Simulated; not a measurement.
# F6SiBa, HSE06: a self-consistent calculation at fixed positions

Program: an electronic-structure code (development build), plane waves with its own PAW datasets. The cell is strained, with displaced atoms. It was generated, and needn't be a real material.

## Input

Lengths are in Å, energies in eV and positions fractional. Keys for the starting density, mixing and convergence are left out.

```yaml
crystal:
  lattice:
    - [3.532239, 2.100627, 2.304194]
    - [-3.597324, 2.142858, 2.366763]
    - [0.00403, -4.351746, 2.431571]
  atoms:
    - { symbol: F, position: [0.248171, 0.928715, 0.263009] }
    - { symbol: F, position: [0.238601, 0.256345, 0.913121] }
    - { symbol: F, position: [0.925131, 0.238273, 0.268003] }
    - { symbol: F, position: [0.742269, 0.086658, 0.753856] }
    - { symbol: F, position: [0.082906, 0.743094, 0.75662] }
    - { symbol: F, position: [0.775642, 0.738817, 0.076649] }
    - { symbol: Si, position: [0.998386, 0.011444, 0.002076] }
    - { symbol: Ba, position: [0.485039, 0.504747, 0.484681] }
kpoints:
  mp_grid: { grid: [2, 2, 2], shift: [0, 0, 0] }
magnetization:
  spin_polarized: false
scf:
  occupations: { method: fermi_dirac }
hamiltonian:
  pseudopotentials: { kind: paw }
  xc: hse06
basis:
  ecutwfc: 420
```

## Result

The hybrid ran on the mesh above. Its free energy and density were then corrected to a 4×4×4 mesh, by adding the change that a PBE run showed between the two meshes.

- Free energy: -11451.4222 eV per cell, -1431.4278 eV per atom (its zero depends on the PAW datasets)
- Valence electrons: 56
- k-points at the start of the run: 8
- Spin: not polarised

Electrons near each atom are the smooth valence density's integral over a sphere (radii in Å: F 0.96, Si 1.40, Ba 1.40). The spheres may overlap, only waves up to 11 Å⁻¹ are summed, and the values aren't ionic charges.

| Atom | Electrons |
|---|---|
| F 1 | 6.83 |
| F 2 | 6.83 |
| F 3 | 6.84 |
| F 4 | 6.82 |
| F 5 | 6.81 |
| F 6 | 6.83 |
| Si 7 | 7.41 |
| Ba 8 | 7.27 |

Long-wave Fourier components of the smooth valence density, as the integral over the cell of the density times exp(-iG·r), in electrons:

| h k l | d, Å | Re | Im |
|---|---|---|---|
| 0 0 1 | 4.856 | 6.36 | -0.20 |
| 0 1 0 | 4.704 | 6.77 | -0.46 |
| 1 0 0 | 4.607 | 8.57 | -0.91 |
| 0 1 -1 | 3.710 | 5.41 | 1.07 |
| 1 0 -1 | 3.671 | 7.23 | 1.06 |
| 1 -1 0 | 3.564 | 6.06 | -0.07 |
| 0 1 1 | 3.123 | 3.32 | 0.10 |
| 1 0 1 | 3.088 | 4.77 | 0.38 |
| 1 1 0 | 3.073 | 3.87 | 0.58 |
| 1 1 -1 | 2.911 | 6.38 | 2.01 |
| 1 -1 -1 | 2.877 | 7.66 | 0.39 |
| 1 -1 1 | 2.869 | 6.29 | -2.67 |
| 0 0 2 | 2.428 | -11.7 | 3.21 |
| 1 1 1 | 2.366 | -26.5 | 0.62 |

This state isn't known to be the ground state.
